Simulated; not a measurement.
# La3Al9, a composed functional: a self-consistent calculation at fixed positions

Program: an electronic-structure code (development build), plane waves with its own PAW datasets. The cell is a known structure type with other elements put in, then strained and with its atoms displaced. It was generated, and needn't be a real material.

## Input

Lengths are in Å, energies in eV and positions fractional. Keys for the starting density, mixing and convergence are left out.

```yaml
crystal:
  lattice:
    - [6.176122, 0.003393, 8.6e-05]
    - [-3.085122, 5.363885, -0.006638]
    - [-0.001861, -3.585739, 7.062481]
  atoms:
    - { symbol: La, position: [0.019629, 0.013363, 0.000825] }
    - { symbol: Al, position: [0.470469, 0.979933, 0.006967] }
    - { symbol: Al, position: [0.007067, 0.505791, 0.994339] }
    - { symbol: Al, position: [0.488865, 0.501135, 0.991827] }
    - { symbol: La, position: [0.209961, 0.422471, 0.655076] }
    - { symbol: La, position: [0.791126, 0.567707, 0.346007] }
    - { symbol: Al, position: [0.298234, 0.597338, 0.330803] }
    - { symbol: Al, position: [0.722225, 0.023257, 0.323766] }
    - { symbol: Al, position: [0.289754, 0.02125, 0.329191] }
    - { symbol: Al, position: [0.273354, 0.9677, 0.671697] }
    - { symbol: Al, position: [0.686165, 0.397914, 0.666991] }
    - { symbol: Al, position: [0.68653, 0.95482, 0.663175] }
kpoints:
  mp_grid: { grid: [4, 4, 3], shift: [0.5, 0.0, 0.5] }
magnetization:
  spin_polarized: false
scf:
  occupations: { method: fermi_dirac }
  lower_state_search: "off"
hamiltonian:
  pseudopotentials: { kind: paw }
  xc: { exchange: rpbe, correlation: none }
basis:
  ecutwfc: 420
```

## Result

- Free energy: -23262.9314 eV per cell, -1938.5776 eV per atom (its zero depends on the PAW datasets)
- Energy extrapolated to zero smearing: -23262.8574 eV per cell
- Valence electrons: 60
- k-points at the start of the run: 24
- Spin: not polarised

Electrons near each atom are the smooth valence density's integral over a sphere (radii in Å: La 1.40, Al 1.40). The spheres may overlap, only waves up to 11 Å⁻¹ are summed, and the values aren't ionic charges.

| Atom | Electrons |
|---|---|
| La 1 | 8.45 |
| Al 2 | 2.16 |
| Al 3 | 2.15 |
| Al 4 | 2.15 |
| La 5 | 8.48 |
| La 6 | 8.45 |
| Al 7 | 2.24 |
| Al 8 | 2.22 |
| Al 9 | 2.27 |
| Al 10 | 2.27 |
| Al 11 | 2.21 |
| Al 12 | 2.20 |

Long-wave Fourier components of the smooth valence density, as its integral over the cell times exp(-iG·r), in electrons:

| h k l | d, Å | Re | Im |
|---|---|---|---|
| 0 0 1 | 7.058 | -0.96 | -0.01 |
| 0 1 -1 | 5.204 | 5.38 | -0.06 |
| 1 0 0 | 5.191 | 6.71 | -1.68 |
| 1 -1 0 | 5.186 | 6.30 | -0.38 |
| 0 1 0 | 4.781 | -3.61 | -0.43 |
| 1 0 -1 | 4.781 | -4.18 | -1.09 |
| 1 -1 1 | 4.778 | -3.92 | 0.39 |
| 0 1 -2 | 3.773 | 11.9 | 0.35 |
| 1 0 1 | 3.763 | 11.2 | -1.26 |
| 1 -1 -1 | 3.761 | 11.4 | -0.53 |
| 0 0 2 | 3.529 | 1.15 | -0.04 |
| 1 0 -2 | 3.324 | 11.0 | -0.87 |
| 1 -1 2 | 3.323 | 11.3 | -0.44 |
| 0 1 1 | 3.320 | 11.6 | -0.29 |

This state isn't known to be the ground state.
